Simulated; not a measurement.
# Be20Au4, PBEsol: a self-consistent calculation at fixed positions

Program: an electronic-structure code (development build), plane waves with its own PAW datasets. The cell is disordered. It was generated, and needn't be a real material.

## Input

Lengths are in Å, energies in eV and positions fractional. Keys for the starting density, mixing and convergence are left out.

```yaml
crystal:
  lattice:
    - [6.616851, -0.546796, 0.072553]
    - [-0.049452, 5.520657, -0.828303]
    - [0.454026, 0.8179, 6.522129]
  atoms:
    - { symbol: Be, position: [0.196713, 0.766112, 0.159038] }
    - { symbol: Be, position: [0.4531, 0.539288, 0.206166] }
    - { symbol: Be, position: [0.500674, 0.677419, 0.743823] }
    - { symbol: Be, position: [0.286201, 0.180217, 0.889105] }
    - { symbol: Be, position: [0.522531, 0.800237, 0.422375] }
    - { symbol: Be, position: [0.593421, 0.282424, 0.834575] }
    - { symbol: Be, position: [0.855655, 0.029221, 0.956162] }
    - { symbol: Be, position: [0.027607, 0.263046, 0.753693] }
    - { symbol: Be, position: [0.177271, 0.401992, 0.112501] }
    - { symbol: Be, position: [0.096994, 0.402181, 0.464603] }
    - { symbol: Be, position: [0.683202, 0.121805, 0.353789] }
    - { symbol: Be, position: [0.978197, 0.141449, 0.219791] }
    - { symbol: Be, position: [0.844759, 0.445661, 0.301354] }
    - { symbol: Be, position: [0.404183, 0.458795, 0.514636] }
    - { symbol: Be, position: [0.707801, 0.481206, 0.585956] }
    - { symbol: Be, position: [0.208527, 0.604747, 0.867113] }
    - { symbol: Au, position: [0.946905, 0.819832, 0.417581] }
    - { symbol: Au, position: [0.24815, 0.900071, 0.634198] }
    - { symbol: Au, position: [0.316099, 0.13492, 0.30789] }
    - { symbol: Au, position: [0.50807, 0.932026, 0.017516] }
    - { symbol: Be, position: [0.735044, 0.938639, 0.684601] }
    - { symbol: Be, position: [0.904866, 0.460065, 0.993259] }
    - { symbol: Be, position: [0.753858, 0.727402, 0.143033] }
    - { symbol: Be, position: [0.945115, 0.659922, 0.734534] }
kpoints:
  mp_grid: { grid: [3, 3, 3], shift: [0.5, 0.0, 0.5] }
magnetization:
  spin_polarized: false
scf:
  occupations: { method: cold, width: 0.0173 }
  lower_state_search: "off"
hamiltonian:
  pseudopotentials: { kind: paw }
  xc: pbesol
basis:
  ecutwfc: 420
```

## Result

- Free energy: -53824.7122 eV per cell, -2242.6963 eV per atom (its zero depends on the PAW datasets)
- Energy extrapolated to zero smearing: -53824.7120 eV per cell
- Valence electrons: 116
- k-points at the start of the run: 14
- Spin: not polarised

Electrons near each atom are the smooth valence density's integral over a sphere (radii in Å: Be 1.31, Au 1.40). The spheres may overlap, only waves up to 11 Å⁻¹ are summed, and the values aren't ionic charges.

| Atom | Electrons |
|---|---|
| Be 1 | 2.29 |
| Be 2 | 2.15 |
| Be 3 | 2.51 |
| Be 4 | 2.25 |
| Be 5 | 2.37 |
| Be 6 | 1.93 |
| Be 7 | 2.21 |
| Be 8 | 2.11 |
| Be 9 | 2.69 |
| Be 10 | 2.13 |
| Be 11 | 2.07 |
| Be 12 | 2.64 |
| Be 13 | 2.60 |
| Be 14 | 2.31 |
| Be 15 | 2.25 |
| Be 16 | 2.45 |
| Au 17 | 18.36 |
| Au 18 | 18.28 |
| Au 19 | 18.40 |
| Au 20 | 18.33 |
| Be 21 | 2.20 |
| Be 22 | 2.30 |
| Be 23 | 2.40 |
| Be 24 | 2.39 |

Long-wave Fourier components of the smooth valence density, as its integral over the cell times exp(-iG·r), in electrons:

| h k l | d, Å | Re | Im |
|---|---|---|---|
| 1 0 0 | 6.597 | -5.61 | -23.2 |
| 0 0 1 | 6.572 | -13.4 | -12.9 |
| 0 1 0 | 5.558 | 39.0 | 17.8 |
| 1 0 1 | 4.821 | -21.7 | 9.66 |
| 1 0 -1 | 4.507 | -22.8 | 9.71 |
| 1 -1 0 | 4.454 | -5.05 | -24.6 |
| 0 1 -1 | 4.283 | 6.78 | -3.10 |
| 0 1 1 | 4.206 | -12.1 | -12.1 |
| 1 1 0 | 4.073 | -17.5 | -7.22 |
| 1 -1 1 | 3.795 | -23.7 | 11.9 |
| 1 -1 -1 | 3.588 | -10.5 | 39.1 |
| 1 1 1 | 3.506 | -5.28 | 10.7 |
| 1 1 -1 | 3.419 | -22.9 | -23.6 |
| 2 0 0 | 3.298 | 1.10 | 15.6 |

This state isn't known to be the ground state.
